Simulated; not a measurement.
# In4AuEu2, r2SCAN: a self-consistent calculation at fixed positions

Program: an electronic-structure code (development build), plane waves with its own PAW datasets. The cell is a crystal's, with a point defect. It was generated, and needn't be a real material.

## Input

Lengths are in Å, energies in eV and positions fractional. Keys for the starting density, mixing and convergence are left out.

```yaml
crystal:
  lattice:
    - [4.606781, -0.002992, 0.006345]
    - [2.306923, -5.448679, 0.028016]
    - [-0.010214, 0.033866, -7.44457]
  atoms:
    - { symbol: In, position: [0.369408, 0.255051, 0.954529] }
    - { symbol: In, position: [0.621023, 0.730492, 0.443402] }
    - { symbol: In, position: [0.647788, 0.707206, 0.054739] }
    - { symbol: In, position: [0.374188, 0.259469, 0.568255] }
    - { symbol: Au, position: [0.205006, 0.570896, 0.255318] }
    - { symbol: Eu, position: [0.089356, 0.835432, 0.758] }
    - { symbol: Eu, position: [0.930911, 0.158008, 0.255533] }
kpoints:
  mp_grid: { grid: [4, 4, 3], shift: [0.0, 0.0, 0.0] }
magnetization:
  spin_polarized: false
scf:
  occupations: { method: fermi_dirac, width: 0.1253 }
  lower_state_search: standard
hamiltonian:
  pseudopotentials: { kind: paw }
  xc: r2scan
basis:
  ecutwfc: 500
```

## Result

- Free energy: -53159.6416 eV per cell, -7594.2345 eV per atom (its zero depends on the PAW datasets)
- Energy extrapolated to zero smearing: -53159.3732 eV per cell
- Valence electrons: 105
- k-points at the start of the run: 26
- Spin: not polarised

Electrons near each atom are the smooth valence density's integral over a sphere (radii in Å: In 1.40, Au 1.40, Eu 1.40). The spheres may overlap, only waves up to 11 Å⁻¹ are summed, and the values aren't ionic charges.

| Atom | Electrons |
|---|---|
| In 1 | 11.51 |
| In 2 | 11.54 |
| In 3 | 11.54 |
| In 4 | 11.49 |
| Au 5 | 17.97 |
| Eu 6 | 14.68 |
| Eu 7 | 14.72 |

Long-wave Fourier components of the smooth valence density, as its integral over the cell times exp(-iG·r), in electrons:

| h k l | d, Å | Re | Im |
|---|---|---|---|
| 0 0 1 | 7.444 | 0.28 | -17.3 |
| 0 1 0 | 5.447 | -5.32 | 6.83 |
| 0 1 -1 | 4.415 | 0.74 | -14.1 |
| 0 1 1 | 4.377 | -1.84 | 14.0 |
| 1 1 0 | 4.245 | -1.28 | 12.2 |
| 1 0 0 | 4.241 | -0.55 | -15.1 |
| 0 0 2 | 3.722 | -9.28 | 1.09 |
| 1 1 -1 | 3.697 | 6.10 | 2.42 |
| 1 0 1 | 3.687 | 7.32 | -4.39 |
| 1 0 -1 | 3.683 | -5.54 | 5.27 |
| 1 1 1 | 3.678 | -7.52 | -2.26 |
| 0 1 -2 | 3.086 | 0.31 | -6.32 |
| 0 1 2 | 3.060 | -4.81 | -4.16 |
| 1 2 0 | 2.854 | 18.2 | -5.96 |

This state isn't known to be the ground state.
